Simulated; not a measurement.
# Pd2Hf4, PBE: a self-consistent calculation at fixed positions

Program: an electronic-structure code (development build), plane waves with its own PAW datasets. The cell matches entry 1522586 of the Crystallography Open Database, at 1.024 times its volume per atom.

## Input

Lengths are in Å, energies in eV and positions fractional. Keys for the starting density, mixing and convergence are left out.

```yaml
crystal:
  lattice:
    - [-1.63824353, 1.63824353, 5.5738578]
    - [1.63824353, -1.63824353, 5.5738578]
    - [3.27648707, 3.27648707, -11.14771561]
  atoms:
    - { symbol: Pd, position: [0.0, 0.0, 0.0] }
    - { symbol: Pd, position: [0.0, 0.0, 0.5] }
    - { symbol: Hf, position: [0.33, 0.33, 0.0] }
    - { symbol: Hf, position: [0.33, 0.33, 0.5] }
    - { symbol: Hf, position: [0.67, 0.67, 0.0] }
    - { symbol: Hf, position: [0.67, 0.67, 0.5] }
kpoints:
  mp_grid: { grid: [6, 6, 4], shift: [0.5, 0.5, 0.5] }
magnetization:
  spin_polarized: true
scf:
  occupations: { method: fermi_dirac }
hamiltonian:
  pseudopotentials: { kind: paw }
  xc: pbe
basis:
  ecutwfc: 420
```

## Result

- Free energy: -76833.6584 eV per cell, -12805.6097 eV per atom (its zero depends on the PAW datasets)
- Energy extrapolated to zero smearing: -76833.5892 eV per cell
- Valence electrons: 140
- k-points at the start of the run: 42
- Spin: collinear, with every site's spin moment under 0.01 μB

Electrons near each atom are the smooth valence density's integral over a sphere (radii in Å: Pd 1.40, Hf 1.40). The spheres may overlap, only waves up to 11 Å⁻¹ are summed, and the values aren't ionic charges.

| Atom | Electrons |
|---|---|
| Pd 1 | 17.26 |
| Pd 2 | 17.26 |
| Hf 3 | 24.04 |
| Hf 4 | 24.04 |
| Hf 5 | 24.04 |
| Hf 6 | 24.04 |

Long-wave Fourier components of the smooth valence density, as its integral over the cell times exp(-iG·r), in electrons:

| h k l | d, Å | Re | Im |
|---|---|---|---|
| 1 1 -2 | 5.574 | -17.4 | 0.00 |
| 0 1 -2 | 3.143 | -10.2 | 0.00 |
| 1 0 -2 | 3.143 | -10.2 | 0.00 |
| 0 1 0 | 3.143 | -10.2 | 0.00 |
| 1 0 0 | 3.143 | -10.2 | 0.00 |
| 2 2 -4 | 2.787 | -5.95 | 0.00 |
| 1 2 -4 | 2.458 | 78.8 | 0.00 |
| 2 1 -4 | 2.458 | 78.8 | 0.00 |
| 1 2 -2 | 2.458 | 78.8 | 0.00 |
| 2 1 -2 | 2.458 | 78.8 | 0.00 |
| 0 0 2 | 2.317 | 74.4 | 0.00 |
| 1 -1 0 | 2.317 | 74.4 | 0.00 |
| 1 1 -4 | 2.139 | -11.6 | 0.00 |
| 1 1 0 | 2.139 | -11.6 | 0.00 |

This state isn't known to be the ground state.
